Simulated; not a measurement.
# Si3Pt9Li3, r2SCAN: a self-consistent calculation at fixed positions

Program: an electronic-structure code (development build), plane waves with its own PAW datasets. The cell is a known structure type with other elements put in, at an estimated volume. It was generated, and needn't be a real material.

## Input

Lengths are in Å, energies in eV and positions fractional. Keys for the starting density, mixing and convergence are left out.

```yaml
crystal:
  lattice:
    - [4.762666, 8.249179, 0.0]
    - [-4.762666, 8.249179, 0.0]
    - [0.0, 0.0, 2.854712]
  atoms:
    - { symbol: Si, position: [0.0, 0.0, 0.5] }
    - { symbol: Si, position: [0.3333, 0.3334, 0.0] }
    - { symbol: Si, position: [0.6667, 0.6666, 0.0] }
    - { symbol: Pt, position: [0.5169, 0.3212, 0.5] }
    - { symbol: Pt, position: [0.3212, 0.1619, 0.5] }
    - { symbol: Pt, position: [0.1619, 0.5169, 0.5] }
    - { symbol: Pt, position: [0.8381, 0.6788, 0.5] }
    - { symbol: Pt, position: [0.4831, 0.8381, 0.5] }
    - { symbol: Pt, position: [0.6788, 0.4831, 0.5] }
    - { symbol: Li, position: [0.3314, 0.6686, 0.0] }
    - { symbol: Li, position: [0.6686, 0.0, 0.0] }
    - { symbol: Li, position: [0.0, 0.3314, 0.0] }
    - { symbol: Pt, position: [0.8221, 0.1779, 0.0] }
    - { symbol: Pt, position: [0.1779, 0.0, 0.0] }
    - { symbol: Pt, position: [0.0, 0.8221, 0.0] }
kpoints:
  mp_grid: { grid: [3, 3, 6], shift: [0.0, 0.0, 0.0] }
magnetization:
  spin_polarized: false
scf:
  occupations: { method: fermi_dirac }
  lower_state_search: "off"
hamiltonian:
  pseudopotentials: { kind: paw }
  xc: r2scan
basis:
  ecutwfc: 500
```

## Result

- Free energy: -115370.8105 eV per cell, -7691.3874 eV per atom (its zero depends on the PAW datasets)
- Energy extrapolated to zero smearing: -115370.7340 eV per cell
- Valence electrons: 183
- k-points at the start of the run: 16
- Spin: not polarised

Electrons near each atom are the smooth valence density's integral over a sphere (radii in Å: Si 1.40, Pt 1.40, Li 1.40). The spheres may overlap, only waves up to 11 Å⁻¹ are summed, and the values aren't ionic charges.

| Atom | Electrons |
|---|---|
| Si 1 | 5.50 |
| Si 2 | 5.54 |
| Si 3 | 5.54 |
| Pt 4 | 17.35 |
| Pt 5 | 17.35 |
| Pt 6 | 17.35 |
| Pt 7 | 17.35 |
| Pt 8 | 17.35 |
| Pt 9 | 17.35 |
| Li 10 | 2.61 |
| Li 11 | 2.62 |
| Li 12 | 2.61 |
| Pt 13 | 17.36 |
| Pt 14 | 17.36 |
| Pt 15 | 17.36 |

Long-wave Fourier components of the smooth valence density, as its integral over the cell times exp(-iG·r), in electrons:

| h k l | d, Å | Re | Im |
|---|---|---|---|
| 0 1 0 | 8.249 | 1.28 | 0.00 |
| 1 0 0 | 8.249 | 1.28 | 0.00 |
| 1 1 0 | 8.249 | 1.28 | 0.00 |
| 1 2 0 | 4.763 | 15.3 | -37.6 |
| 1 -1 0 | 4.763 | 15.3 | -37.6 |
| 2 1 0 | 4.763 | 15.3 | 37.6 |
| 0 2 0 | 4.125 | -5.87 | 0.00 |
| 2 0 0 | 4.125 | -5.88 | 0.00 |
| 2 2 0 | 4.125 | -5.88 | 0.00 |
| 1 3 0 | 3.118 | 4.07 | -1.03 |
| 1 -2 0 | 3.118 | 4.07 | -1.03 |
| 2 3 0 | 3.118 | 4.08 | -1.03 |
| 2 -1 0 | 3.118 | 4.08 | -1.03 |
| 3 2 0 | 3.118 | 4.08 | 1.03 |

This state isn't known to be the ground state.
